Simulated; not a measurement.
# O6Ba2MoCo, PBE +U: a self-consistent calculation at fixed positions

Program: an electronic-structure code (development build), plane waves with its own PAW datasets. The cell matches entry 4031513 of the Crystallography Open Database, at 0.996 times its volume per atom.

## Input

Lengths are in Å, energies in eV and positions fractional. Keys for the starting density, mixing and convergence are left out.

```yaml
crystal:
  lattice:
    - [0.0, 4.03813626, 4.03813626]
    - [4.03813626, 0.0, 4.03813626]
    - [4.03813626, 4.03813626, 0.0]
  atoms:
    - { symbol: O, position: [0.7386, 0.2614, 0.2614] }
    - { symbol: O, position: [0.2614, 0.7386, 0.2614] }
    - { symbol: O, position: [0.2614, 0.7386, 0.7386] }
    - { symbol: O, position: [0.7386, 0.2614, 0.7386] }
    - { symbol: O, position: [0.2614, 0.2614, 0.7386] }
    - { symbol: O, position: [0.7386, 0.7386, 0.2614] }
    - { symbol: Ba, position: [0.25, 0.25, 0.25] }
    - { symbol: Ba, position: [0.75, 0.75, 0.75] }
    - { symbol: Mo, position: [0.5, 0.5, 0.5], spin: 2.0 }
    - { symbol: Co, position: [0.0, 0.0, 0.0], spin: -3.0 }
  symmetry: { detect: false, time_reversal: true }
kpoints:
  mp_grid: { grid: [4, 4, 4], shift: [0.0, 0.0, 0.0] }
magnetization:
  spin_polarized: true
scf:
  occupations: { method: fermi_dirac, width: 0.051 }
  lower_state_search: "off"
hamiltonian:
  pseudopotentials: { kind: paw }
  xc: pbe
  hubbard:
    projectors: all-electron-ortho-atomic
    sites:
      - { species: Co, l: d, u_eff: 6.06 }
      - { species: Mo, l: d, u_eff: 3.32 }
basis:
  ecutwfc: 420
```

## Result

- Free energy: -25387.8245 eV per cell, -2538.7825 eV per atom (its zero depends on the PAW datasets)
- Energy extrapolated to zero smearing: -25387.8245 eV per cell
- Valence electrons: 87
- k-points at the start of the run: 36
- Spin: collinear
- Total spin moment of the cell: about -3.0 μB

Electrons near each atom are the smooth valence density's integral over a sphere (radii in Å: O 0.95, Ba 1.40, Mo 1.40, Co 1.39). The spheres may overlap, only waves up to 11 Å⁻¹ are summed, and the values aren't ionic charges. The spin moments are the program's own, from other spheres that don't overlap.

| Atom | Electrons | Spin moment, μB |
|---|---|---|
| O 1 | 5.73 | -0.03 |
| O 2 | 5.73 | -0.03 |
| O 3 | 5.73 | -0.03 |
| O 4 | 5.73 | -0.03 |
| O 5 | 5.73 | -0.03 |
| O 6 | 5.73 | -0.03 |
| Ba 7 | 7.39 | 0.00 |
| Ba 8 | 7.39 | 0.00 |
| Mo 9 | 13.67 | -0.02 |
| Co 10 | 16.34 | -2.64 |

Long-wave Fourier components of the smooth valence density, as its integral over the cell times exp(-iG·r), in electrons:

| h k l | d, Å | Re | Im |
|---|---|---|---|
| 0 0 1 | 4.663 | 1.89 | 0.00 |
| 0 1 0 | 4.663 | 1.91 | 0.00 |
| 1 0 0 | 4.663 | 1.89 | 0.00 |
| 1 1 1 | 4.663 | 1.89 | 0.00 |
| 0 1 1 | 4.038 | 23.4 | 0.00 |
| 1 0 1 | 4.038 | 23.4 | 0.00 |
| 1 1 0 | 4.038 | 23.4 | 0.00 |
| 0 1 -1 | 2.855 | 16.9 | 0.00 |
| 1 0 -1 | 2.855 | 16.8 | 0.00 |
| 1 1 2 | 2.855 | 16.8 | 0.00 |
| 1 2 1 | 2.855 | 16.9 | 0.00 |
| 1 -1 0 | 2.855 | 16.9 | 0.00 |
| 2 1 1 | 2.855 | 16.8 | 0.00 |
| 0 1 2 | 2.435 | 5.72 | 0.00 |

This state isn't known to be the ground state.
